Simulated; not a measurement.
# HSi2Os2, PBE: a self-consistent calculation at fixed positions

Program: an electronic-structure code (development build), plane waves with its own PAW datasets. The cell is a known structure type with other elements put in, then strained and with its atoms displaced. It was generated, and needn't be a real material.

## Input

Lengths are in Å, energies in eV and positions fractional. Keys for the starting density, mixing and convergence are left out.

```yaml
crystal:
  lattice:
    - [0.002985, 3.813975, 0.012458]
    - [3.864298, 0.002985, 0.022963]
    - [1.906366, 1.893682, -4.482769]
  atoms:
    - { symbol: H, position: [0.012911, 0.0204, 0.987483] }
    - { symbol: Si, position: [0.38417, 0.335511, 0.253107] }
    - { symbol: Si, position: [0.618012, 0.612718, 0.753804] }
    - { symbol: Os, position: [0.774213, 0.252794, 0.505621] }
    - { symbol: Os, position: [0.264005, 0.732204, 0.497428] }
kpoints:
  mp_grid: { grid: [5, 5, 4], shift: [0.0, 0.5, 0.0] }
magnetization:
  spin_polarized: false
scf:
  occupations: { method: fermi_dirac }
  lower_state_search: "off"
hamiltonian:
  pseudopotentials: { kind: paw }
  xc: pbe
basis:
  ecutwfc: 420
```

## Result

- Free energy: -24051.6661 eV per cell, -4810.3332 eV per atom (its zero depends on the PAW datasets)
- Energy extrapolated to zero smearing: -24051.6173 eV per cell
- Valence electrons: 41
- k-points at the start of the run: 51
- Spin: not polarised

Electrons near each atom are the smooth valence density's integral over a sphere (radii in Å: H 0.66, Si 1.40, Os 1.40). The spheres may overlap, only waves up to 11 Å⁻¹ are summed, and the values aren't ionic charges.

| Atom | Electrons |
|---|---|
| H 1 | 0.42 |
| Si 2 | 4.97 |
| Si 3 | 4.93 |
| Os 4 | 15.63 |
| Os 5 | 15.64 |

Long-wave Fourier components of the smooth valence density, as its integral over the cell times exp(-iG·r), in electrons:

| h k l | d, Å | Re | Im |
|---|---|---|---|
| 0 0 1 | 4.500 | -23.8 | 0.29 |
| 0 1 0 | 3.566 | -2.81 | -0.49 |
| 0 1 1 | 3.535 | 0.10 | -0.31 |
| 1 0 0 | 3.520 | -1.07 | -0.12 |
| 1 0 1 | 3.503 | -2.68 | 0.22 |
| 1 1 1 | 2.716 | -14.0 | 1.57 |
| 1 -1 0 | 2.712 | -13.9 | 2.47 |
| 0 1 -1 | 2.384 | 1.77 | 0.11 |
| 1 0 -1 | 2.365 | 1.05 | -0.02 |
| 0 1 2 | 2.356 | -0.44 | 0.09 |
| 1 0 2 | 2.350 | 2.27 | -0.11 |
| 1 1 0 | 2.339 | 13.6 | -1.09 |
| 1 -1 1 | 2.327 | 13.3 | -2.25 |
| 1 -1 -1 | 2.319 | 13.5 | -2.08 |

This state isn't known to be the ground state.
